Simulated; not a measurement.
# ZnAs2K4, a composed functional: a self-consistent calculation at fixed positions

Program: an electronic-structure code (development build), plane waves with its own PAW datasets. The cell is a known structure type with other elements put in, then strained and with its atoms displaced. It was generated, and needn't be a real material.

## Input

Lengths are in Å, energies in eV and positions fractional. Keys for the starting density, mixing and convergence are left out.

```yaml
crystal:
  lattice:
    - [5.511883, 0.080307, -0.047112]
    - [-2.686393, 4.826481, 0.047562]
    - [-0.118733, -3.20184, 8.513216]
  atoms:
    - { symbol: Zn, position: [0.024753, 0.001779, 0.994236] }
    - { symbol: As, position: [0.106886, 0.175498, 0.276392] }
    - { symbol: As, position: [0.908778, 0.795394, 0.738841] }
    - { symbol: K, position: [0.401294, 0.828088, 0.180535] }
    - { symbol: K, position: [0.621408, 0.199819, 0.823756] }
    - { symbol: K, position: [0.22029, 0.424523, 0.614713] }
    - { symbol: K, position: [0.808726, 0.573904, 0.386751] }
kpoints:
  mp_grid: { grid: [2, 3, 1], shift: [0, 0, 0] }
magnetization:
  spin_polarized: false
scf:
  occupations: { method: cold, width: 0.2494 }
hamiltonian:
  pseudopotentials: { kind: paw }
  xc:
    exchange: pbe
    correlation: pbe
    exx: { coeff: 0.114, omega: 0.145 }
basis:
  ecutwfc: 420
```

## Result

The hybrid ran on the mesh above. Its free energy and density were then corrected to a 4×4×2 mesh, by adding the change that a PBE run showed between the two meshes.

- Free energy: -19187.7063 eV per cell, -2741.1009 eV per atom (its zero depends on the PAW datasets)
- Valence electrons: 78
- k-points at the start of the run: 4
- Spin: not polarised

Electrons near each atom are the smooth valence density's integral over a sphere (radii in Å: Zn 1.40, As 1.40, K 1.40). The spheres may overlap, only waves up to 11 Å⁻¹ are summed, and the values aren't ionic charges.

| Atom | Electrons |
|---|---|
| Zn 1 | 11.42 |
| As 2 | 14.09 |
| As 3 | 14.21 |
| K 4 | 7.88 |
| K 5 | 7.86 |
| K 6 | 7.89 |
| K 7 | 7.88 |

Long-wave Fourier components of the smooth valence density, as its integral over the cell times exp(-iG·r), in electrons:

| h k l | d, Å | Re | Im |
|---|---|---|---|
| 0 0 1 | 8.528 | 2.76 | 0.50 |
| 0 1 -1 | 4.770 | 28.8 | 3.37 |
| 1 0 0 | 4.761 | 24.2 | -2.21 |
| 1 -1 0 | 4.673 | 21.9 | -4.90 |
| 0 1 0 | 4.563 | 12.6 | 0.24 |
| 1 0 -1 | 4.554 | 14.1 | -1.15 |
| 1 -1 1 | 4.413 | 10.7 | -2.08 |
| 0 0 2 | 4.264 | -20.6 | 3.25 |
| 0 1 -2 | 3.853 | -11.6 | -2.52 |
| 1 0 1 | 3.849 | -12.3 | 0.88 |
| 1 -1 -1 | 3.843 | -9.24 | -1.15 |
| 0 1 1 | 3.544 | 10.1 | -1.84 |
| 1 0 -2 | 3.540 | 10.8 | -4.45 |
| 1 -1 2 | 3.442 | 10.3 | 2.91 |

This state isn't known to be the ground state.
